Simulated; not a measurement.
# PbF3Cs, B3LYP: a self-consistent calculation at fixed positions

Program: an electronic-structure code (development build), plane waves with its own PAW datasets. The cell matches entry 1542035 of the Crystallography Open Database, at 0.992 times its volume per atom.

## Input

Lengths are in Å, energies in eV and positions fractional. Keys for the starting density, mixing and convergence are left out.

```yaml
crystal:
  lattice:
    - [4.78652832, 0.0, 0.0]
    - [0.0, 4.78652832, 0.0]
    - [0.0, 0.0, 4.78652832]
  atoms:
    - { symbol: Pb, position: [0.0, 0.0, 0.0] }
    - { symbol: F, position: [0.5, 0.0, 0.0] }
    - { symbol: F, position: [0.0, 0.5, 0.0] }
    - { symbol: F, position: [0.0, 0.0, 0.5] }
    - { symbol: Cs, position: [0.5, 0.5, 0.5] }
kpoints:
  mp_grid: { grid: [1, 1, 1], shift: [0, 0, 0] }
magnetization:
  spin_polarized: false
scf:
  occupations: { method: gaussian, width: 0.1892 }
hamiltonian:
  pseudopotentials: { kind: paw }
  xc: b3lyp
basis:
  ecutwfc: 420
```

## Result

The hybrid ran on the mesh above. Its free energy and density were then corrected to a 4×4×4 mesh, by adding the change that a BLYP run showed between the two meshes.

- Free energy: -20045.8274 eV per cell, -4009.1655 eV per atom (its zero depends on the PAW datasets)
- Valence electrons: 44
- k-points at the start of the run: 1
- Spin: not polarised

Electrons near each atom are the smooth valence density's integral over a sphere (radii in Å: Pb 1.40, F 0.96, Cs 1.40). The spheres may overlap, only waves up to 11 Å⁻¹ are summed, and the values aren't ionic charges.

| Atom | Electrons |
|---|---|
| Pb 1 | 11.84 |
| F 2 | 6.71 |
| F 3 | 6.71 |
| F 4 | 6.71 |
| Cs 5 | 6.67 |

Long-wave Fourier components of the smooth valence density, as its integral over the cell times exp(-iG·r), in electrons:

| h k l | d, Å | Re | Im |
|---|---|---|---|
| 0 0 1 | 4.787 | 11.4 | 0.00 |
| 0 1 0 | 4.787 | 11.4 | 0.00 |
| 1 0 0 | 4.787 | 11.4 | 0.00 |
| 0 1 1 | 3.385 | 6.16 | 0.00 |
| 0 1 -1 | 3.385 | 6.16 | 0.00 |
| 1 0 1 | 3.385 | 6.16 | 0.00 |
| 1 0 -1 | 3.385 | 6.16 | 0.00 |
| 1 1 0 | 3.385 | 6.16 | 0.00 |
| 1 -1 0 | 3.385 | 6.16 | 0.00 |
| 1 1 1 | 2.764 | -11.5 | 0.00 |
| 1 1 -1 | 2.764 | -11.5 | 0.00 |
| 1 -1 1 | 2.764 | -11.5 | 0.00 |
| 1 -1 -1 | 2.764 | -11.5 | 0.00 |
| 0 0 2 | 2.393 | 21.7 | 0.00 |

This state isn't known to be the ground state.
